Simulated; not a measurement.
# Pd2Pb4, LDA: a self-consistent calculation at fixed positions

Program: an electronic-structure code (development build), plane waves with its own PAW datasets. The cell matches entry 1524520 of the Crystallography Open Database, at 1.022 times its volume per atom.

## Input

Lengths are in Å, energies in eV and positions fractional. Keys for the starting density, mixing and convergence are left out.

```yaml
crystal:
  lattice:
    - [-3.45745449, 3.45745449, 2.94324312]
    - [3.45745449, -3.45745449, 2.94324312]
    - [3.45745449, 3.45745449, -2.94324312]
  atoms:
    - { symbol: Pd, position: [0.25, 0.25, 0.0] }
    - { symbol: Pd, position: [0.75, 0.75, 0.0] }
    - { symbol: Pb, position: [0.6636, 0.1636, 0.8272] }
    - { symbol: Pb, position: [0.1636, 0.3364, 0.5] }
    - { symbol: Pb, position: [0.3364, 0.8364, 0.1728] }
    - { symbol: Pb, position: [0.8364, 0.6636, 0.5] }
kpoints:
  mp_grid: { grid: [4, 4, 4], shift: [0.5, 0.5, 0.5] }
magnetization:
  spin_polarized: false
scf:
  occupations: { method: gaussian, width: 0.101 }
  lower_state_search: "off"
hamiltonian:
  pseudopotentials: { kind: paw }
  xc: lda
basis:
  ecutwfc: 420
```

## Result

- Free energy: -60099.6794 eV per cell, -10016.6132 eV per atom (its zero depends on the PAW datasets)
- Energy extrapolated to zero smearing: -60099.6672 eV per cell
- Valence electrons: 92
- k-points at the start of the run: 11
- Spin: not polarised

Electrons near each atom are the smooth valence density's integral over a sphere (radii in Å: Pd 1.40, Pb 1.40). The spheres may overlap, only waves up to 11 Å⁻¹ are summed, and the values aren't ionic charges.

| Atom | Electrons |
|---|---|
| Pd 1 | 17.26 |
| Pd 2 | 17.26 |
| Pb 3 | 12.03 |
| Pb 4 | 12.03 |
| Pb 5 | 12.03 |
| Pb 6 | 12.03 |

Long-wave Fourier components of the smooth valence density, as its integral over the cell times exp(-iG·r), in electrons:

| h k l | d, Å | Re | Im |
|---|---|---|---|
| 0 0 1 | 4.890 | 18.9 | 0.00 |
| 1 -1 0 | 4.890 | 18.9 | 0.00 |
| 1 -1 1 | 3.458 | 9.91 | 0.00 |
| 1 -1 -1 | 3.458 | 9.91 | 0.00 |
| 1 1 -1 | 2.943 | 6.33 | 0.00 |
| 0 1 1 | 2.738 | 20.4 | 0.00 |
| 0 1 -2 | 2.738 | -20.4 | 0.00 |
| 1 0 1 | 2.738 | -20.4 | 0.00 |
| 1 0 -2 | 2.738 | 20.4 | 0.00 |
| 1 -2 1 | 2.738 | 20.4 | 0.00 |
| 2 -1 0 | 2.738 | 20.4 | 0.00 |
| 1 -2 0 | 2.738 | -20.4 | 0.00 |
| 2 -1 -1 | 2.738 | -20.4 | 0.00 |
| 0 2 -1 | 2.522 | -26.4 | 0.00 |

This state isn't known to be the ground state.
